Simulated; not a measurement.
# Tb2Hg2, a composed functional: a self-consistent calculation at fixed positions

Program: an electronic-structure code (development build), plane waves with its own PAW datasets. The cell is strained, with displaced atoms. It was generated, and needn't be a real material.

## Input

Lengths are in Å, energies in eV and positions fractional. Keys for the starting density, mixing and convergence are left out.

```yaml
crystal:
  lattice:
    - [7.408366, 0.013176, -0.16495]
    - [0.006588, 3.643966, -0.034771]
    - [-0.082475, -0.034771, 3.694537]
  atoms:
    - { symbol: Tb, position: [0.237404, 0.476071, 0.471686] }
    - { symbol: Tb, position: [0.731801, 0.505456, 0.48599] }
    - { symbol: Hg, position: [0.013075, 0.990726, 0.986582] }
    - { symbol: Hg, position: [0.502355, 0.01064, 0.000367] }
kpoints:
  mp_grid: { grid: [3, 5, 5], shift: [0.0, 0.0, 0.5] }
magnetization:
  spin_polarized: false
scf:
  occupations: { method: methfessel_paxton, width: 0.0884 }
hamiltonian:
  pseudopotentials: { kind: paw }
  xc: { exchange: r2scan, correlation: pbesol }
basis:
  ecutwfc: 500
```

## Result

- Free energy: -47611.6492 eV per cell, -11902.9123 eV per atom (its zero depends on the PAW datasets)
- Energy extrapolated to zero smearing: -47611.6529 eV per cell
- Valence electrons: 78
- k-points at the start of the run: 38
- Spin: not polarised

Electrons near each atom are the smooth valence density's integral over a sphere (radii in Å: Tb 1.40, Hg 1.40). The spheres may overlap, only waves up to 11 Å⁻¹ are summed, and the values aren't ionic charges.

| Atom | Electrons |
|---|---|
| Tb 1 | 16.79 |
| Tb 2 | 16.77 |
| Hg 3 | 18.76 |
| Hg 4 | 18.77 |

Long-wave Fourier components of the smooth valence density, as its integral over the cell times exp(-iG·r), in electrons:

| h k l | d, Å | Re | Im |
|---|---|---|---|
| 1 0 0 | 7.403 | -0.66 | -1.30 |
| 2 0 0 | 3.701 | 2.88 | -7.97 |
| 0 0 1 | 3.691 | 2.75 | -2.35 |
| 0 1 0 | 3.643 | 2.67 | -1.66 |
| 1 0 -1 | 3.364 | 1.38 | -2.16 |
| 1 1 0 | 3.273 | -1.77 | 0.51 |
| 1 -1 0 | 3.265 | 2.59 | -2.47 |
| 1 0 1 | 3.246 | -0.65 | 0.11 |
| 2 0 -1 | 2.674 | 43.0 | -1.81 |
| 0 1 -1 | 2.618 | 42.5 | -2.53 |
| 2 1 0 | 2.600 | 41.6 | 2.88 |
| 2 -1 0 | 2.593 | 41.6 | 0.74 |
| 0 1 1 | 2.569 | 41.1 | 4.59 |
| 2 0 1 | 2.557 | 40.5 | 5.26 |

This state isn't known to be the ground state.
